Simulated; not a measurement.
# Br2, a composed functional: a self-consistent calculation at fixed positions

Program: an electronic-structure code (development build), plane waves with its own PAW datasets. The system is an isolated atom, molecule or cluster in a periodic box.

## Input

Lengths are in Å, energies in eV and positions fractional. Keys for the starting density, mixing and convergence are left out.

```yaml
crystal:
  lattice:
    - [10.976779, 0.0, 0.0]
    - [0.0, 14.05988, 0.0]
    - [0.0, 0.0, 11.720133]
  atoms:
    - { symbol: Br, position: [0.741085, 0.536248, 0.260429] }
    - { symbol: Br, position: [0.577147, 0.346314, 0.245787] }
kpoints:
  mp_grid: { grid: [1, 1, 1], shift: [0.0, 0.0, 0.0] }
magnetization:
  spin_polarized: false
scf:
  occupations: { method: fermi_dirac }
  lower_state_search: "off"
hamiltonian:
  pseudopotentials: { kind: paw }
  xc: { exchange: { b88: 0.25, rpw86: 0.75 }, correlation: pbe }
basis:
  ecutwfc: 420
```

## Result

- Free energy: -5622.3713 eV per cell, -2811.1856 eV per atom (its zero depends on the PAW datasets)
- Energy extrapolated to zero smearing: -5622.2358 eV per cell
- Valence electrons: 14
- k-points at the start of the run: 1
- Spin: not polarised

Electrons near each atom are the smooth valence density's integral over a sphere (radii in Å: Br 1.40). The spheres may overlap, only waves up to 11 Å⁻¹ are summed, and the values aren't ionic charges.

| Atom | Electrons |
|---|---|
| Br 1 | 5.69 |
| Br 2 | 5.69 |

Long-wave Fourier components of the smooth valence density, as its integral over the cell times exp(-iG·r), in electrons:

| h k l | d, Å | Re | Im |
|---|---|---|---|
| 0 1 0 | 14.060 | -10.4 | -4.01 |
| 0 0 1 | 11.720 | -0.26 | -13.1 |
| 1 0 0 | 10.977 | -6.14 | 9.56 |
| 0 1 1 | 9.002 | -3.46 | 9.49 |
| 0 1 -1 | 9.002 | 4.07 | -9.94 |
| 1 1 0 | 8.652 | 4.54 | -3.32 |
| 1 -1 0 | 8.652 | 2.49 | -12.2 |
| 1 0 1 | 8.012 | 8.84 | 5.44 |
| 1 0 -1 | 8.012 | -9.07 | -6.08 |
| 0 2 0 | 7.030 | 3.27 | 2.98 |
| 1 1 1 | 6.961 | -2.90 | -3.82 |
| 1 1 -1 | 6.961 | 3.30 | 4.71 |
| 1 -1 1 | 6.961 | -11.5 | -2.12 |
| 1 -1 -1 | 6.961 | 11.3 | 2.55 |

This state isn't known to be the ground state.
